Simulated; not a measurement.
# Nb2Ru2, PBE: a self-consistent calculation at fixed positions

Program: an electronic-structure code (development build), plane waves with its own PAW datasets. The cell is a known structure type with other elements put in, at an estimated volume. It was generated, and needn't be a real material.

## Input

Lengths are in Å, energies in eV and positions fractional. Keys for the starting density, mixing and convergence are left out.

```yaml
crystal:
  lattice:
    - [4.072758, 0.0, 0.0]
    - [0.0, 4.072758, 0.0]
    - [0.0, 0.0, 3.902849]
  atoms:
    - { symbol: Nb, position: [0.0, 0.5, 0.5] }
    - { symbol: Nb, position: [0.5, 0.0, 0.5] }
    - { symbol: Ru, position: [0.5, 0.5, 0.0] }
    - { symbol: Ru, position: [0.0, 0.0, 0.0] }
kpoints:
  mp_grid: { grid: [5, 5, 5], shift: [0.5, 0.5, 0.5] }
magnetization:
  spin_polarized: false
scf:
  occupations: { method: cold, width: 0.0351 }
  lower_state_search: "off"
hamiltonian:
  pseudopotentials: { kind: paw }
  xc: pbe
basis:
  ecutwfc: 420
```

## Result

- Free energy: -20862.2146 eV per cell, -5215.5536 eV per atom (its zero depends on the PAW datasets)
- Energy extrapolated to zero smearing: -20862.2145 eV per cell
- Valence electrons: 58
- k-points at the start of the run: 18
- Spin: not polarised

Electrons near each atom are the smooth valence density's integral over a sphere (radii in Å: Nb 1.40, Ru 1.40). The spheres may overlap, only waves up to 11 Å⁻¹ are summed, and the values aren't ionic charges.

| Atom | Electrons |
|---|---|
| Nb 1 | 11.47 |
| Nb 2 | 11.47 |
| Ru 3 | 15.25 |
| Ru 4 | 15.25 |

Long-wave Fourier components of the smooth valence density, as its integral over the cell times exp(-iG·r), in electrons:

| h k l | d, Å | Re | Im |
|---|---|---|---|
| 0 0 1 | 3.903 | 6.21 | 0.00 |
| 1 1 0 | 2.880 | 5.65 | 0.00 |
| 1 -1 0 | 2.880 | 5.65 | 0.00 |
| 1 1 1 | 2.317 | 23.9 | 0.00 |
| 1 1 -1 | 2.317 | 23.9 | 0.00 |
| 1 -1 1 | 2.317 | 23.9 | 0.00 |
| 1 -1 -1 | 2.317 | 23.9 | 0.00 |
| 0 2 0 | 2.036 | 19.4 | 0.00 |
| 2 0 0 | 2.036 | 19.4 | 0.00 |
| 0 0 2 | 1.951 | 18.0 | 0.00 |
| 0 2 1 | 1.805 | 3.56 | 0.00 |
| 0 2 -1 | 1.805 | 3.56 | 0.00 |
| 2 0 1 | 1.805 | 3.56 | 0.00 |
| 2 0 -1 | 1.805 | 3.56 | 0.00 |

This state isn't known to be the ground state.
